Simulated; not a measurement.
# Zr6B6, r2SCAN: a self-consistent calculation at fixed positions

Program: an electronic-structure code (development build), plane waves with its own PAW datasets. The cell is a known structure type with other elements put in, at an estimated volume. It was generated, and needn't be a real material.

## Input

Lengths are in Å, energies in eV and positions fractional. Keys for the starting density, mixing and convergence are left out.

```yaml
crystal:
  lattice:
    - [3.020616, 0.0, 0.0]
    - [1.510308, -4.216179, 0.0]
    - [0.0, 0.0, -11.21574]
  atoms:
    - { symbol: Zr, position: [0.07187, 0.85626, 0.8904] }
    - { symbol: Zr, position: [0.92813, 0.14374, 0.3904] }
    - { symbol: Zr, position: [0.92813, 0.14374, 0.1096] }
    - { symbol: Zr, position: [0.07187, 0.85626, 0.6096] }
    - { symbol: Zr, position: [0.3912, 0.2176, 0.75] }
    - { symbol: Zr, position: [0.6088, 0.7824, 0.25] }
    - { symbol: B, position: [0.67745, 0.6451, 0.75] }
    - { symbol: B, position: [0.32255, 0.3549, 0.25] }
    - { symbol: B, position: [0.64055, 0.7189, 0.45059] }
    - { symbol: B, position: [0.35945, 0.2811, 0.95059] }
    - { symbol: B, position: [0.35945, 0.2811, 0.54941] }
    - { symbol: B, position: [0.64055, 0.7189, 0.04941] }
kpoints:
  mp_grid: { grid: [6, 4, 2], shift: [0.0, 0.5, 0.5] }
magnetization:
  spin_polarized: false
scf:
  occupations: { method: fermi_dirac }
  lower_state_search: "off"
hamiltonian:
  pseudopotentials: { kind: paw }
  xc: r2scan
basis:
  ecutwfc: 500
```

## Result

- Free energy: -26098.5268 eV per cell, -2174.8772 eV per atom (its zero depends on the PAW datasets)
- Energy extrapolated to zero smearing: -26098.3951 eV per cell
- Valence electrons: 90
- k-points at the start of the run: 12
- Spin: not polarised

Electrons near each atom are the smooth valence density's integral over a sphere (radii in Å: Zr 1.40, B 1.15). The spheres may overlap, only waves up to 11 Å⁻¹ are summed, and the values aren't ionic charges.

| Atom | Electrons |
|---|---|
| Zr 1 | 10.76 |
| Zr 2 | 10.76 |
| Zr 3 | 10.76 |
| Zr 4 | 10.76 |
| Zr 5 | 10.96 |
| Zr 6 | 10.96 |
| B 7 | 3.11 |
| B 8 | 3.11 |
| B 9 | 2.85 |
| B 10 | 2.85 |
| B 11 | 2.85 |
| B 12 | 2.85 |

Long-wave Fourier components of the smooth valence density, as the integral over the cell of the density times exp(-iG·r), in electrons:

| h k l | d, Å | Re | Im |
|---|---|---|---|
| 0 0 2 | 5.608 | -8.93 | 0.00 |
| 0 1 0 | 4.216 | 19.4 | 0.00 |
| 0 1 1 | 3.946 | -1.14 | 0.00 |
| 0 1 -1 | 3.946 | 1.14 | 0.00 |
| 0 1 2 | 3.370 | 1.53 | 0.00 |
| 0 1 -2 | 3.370 | 1.53 | 0.00 |
| 1 0 0 | 2.844 | 6.81 | 0.00 |
| 1 1 0 | 2.844 | 6.81 | 0.00 |
| 0 0 4 | 2.804 | -5.19 | 0.00 |
| 0 1 3 | 2.797 | -19.9 | 0.00 |
| 0 1 -3 | 2.797 | 19.9 | 0.00 |
| 1 0 1 | 2.756 | 11.7 | 0.00 |
| 1 0 -1 | 2.756 | -11.7 | 0.00 |
| 1 1 1 | 2.756 | -11.7 | 0.00 |

This state isn't known to be the ground state.
